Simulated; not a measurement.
# Ti2Ga6, PBE: a self-consistent calculation at fixed positions

Program: an electronic-structure code (development build), plane waves with its own PAW datasets. The cell is a slab in vacuum. It was generated, and needn't be a real material.

## Input

Lengths are in Å, energies in eV and positions fractional. Keys for the starting density, mixing and convergence are left out.

```yaml
crystal:
  lattice:
    - [5.649939, 0.0, 0.0]
    - [-2.80695, -6.942937, 0.0]
    - [0.0, 0.0, 15.217885]
  atoms:
    - { symbol: Ti, position: [0.915852, 0.067599, 0.035636] }
    - { symbol: Ti, position: [0.583194, 0.412023, 0.138336] }
    - { symbol: Ga, position: [0.49349, 0.742932, 0.0813] }
    - { symbol: Ga, position: [0.141222, 0.050716, 0.187276] }
    - { symbol: Ga, position: [0.008813, 0.716087, 0.069786] }
    - { symbol: Ga, position: [0.66869, 0.052637, 0.186636] }
    - { symbol: Ga, position: [0.422521, 0.076796, 0.028221] }
    - { symbol: Ga, position: [0.051133, 0.376936, 0.13169] }
kpoints:
  mp_grid: { grid: [4, 3, 1], shift: [0.0, 0.0, 0.0] }
magnetization:
  spin_polarized: false
scf:
  occupations: { method: fermi_dirac }
  lower_state_search: "off"
hamiltonian:
  pseudopotentials: { kind: paw }
  xc: pbe
basis:
  ecutwfc: 420
```

## Result

- Free energy: -27693.2598 eV per cell, -3461.6575 eV per atom (its zero depends on the PAW datasets)
- Energy extrapolated to zero smearing: -27693.0929 eV per cell
- Valence electrons: 102
- k-points at the start of the run: 7
- Spin: not polarised

Electrons near each atom are the smooth valence density's integral over a sphere (radii in Å: Ti 1.40, Ga 1.40). The spheres may overlap, only waves up to 11 Å⁻¹ are summed, and the values aren't ionic charges.

| Atom | Electrons |
|---|---|
| Ti 1 | 10.74 |
| Ti 2 | 10.54 |
| Ga 3 | 11.92 |
| Ga 4 | 11.86 |
| Ga 5 | 11.84 |
| Ga 6 | 11.93 |
| Ga 7 | 11.91 |
| Ga 8 | 11.98 |

Long-wave Fourier components of the smooth valence density, as its integral over the cell times exp(-iG·r), in electrons:

| h k l | d, Å | Re | Im |
|---|---|---|---|
| 0 0 1 | 15.218 | 72.7 | -58.4 |
| 0 0 2 | 7.609 | 15.5 | -68.7 |
| 0 1 0 | 6.943 | 22.3 | -7.90 |
| 0 1 1 | 6.317 | 5.43 | -11.2 |
| 0 1 -1 | 6.317 | 22.5 | 9.41 |
| 1 0 0 | 5.238 | 2.24 | 0.94 |
| 1 -1 0 | 5.229 | -3.20 | 1.91 |
| 0 1 2 | 5.129 | -0.99 | 6.82 |
| 0 1 -2 | 5.129 | 6.29 | 15.0 |
| 0 0 3 | 5.073 | -17.5 | -37.6 |
| 1 0 1 | 4.953 | 2.76 | -2.54 |
| 1 0 -1 | 4.953 | -0.66 | 2.23 |
| 1 -1 1 | 4.945 | -0.28 | 0.78 |
| 1 -1 -1 | 4.945 | -6.76 | -0.06 |

This state isn't known to be the ground state.
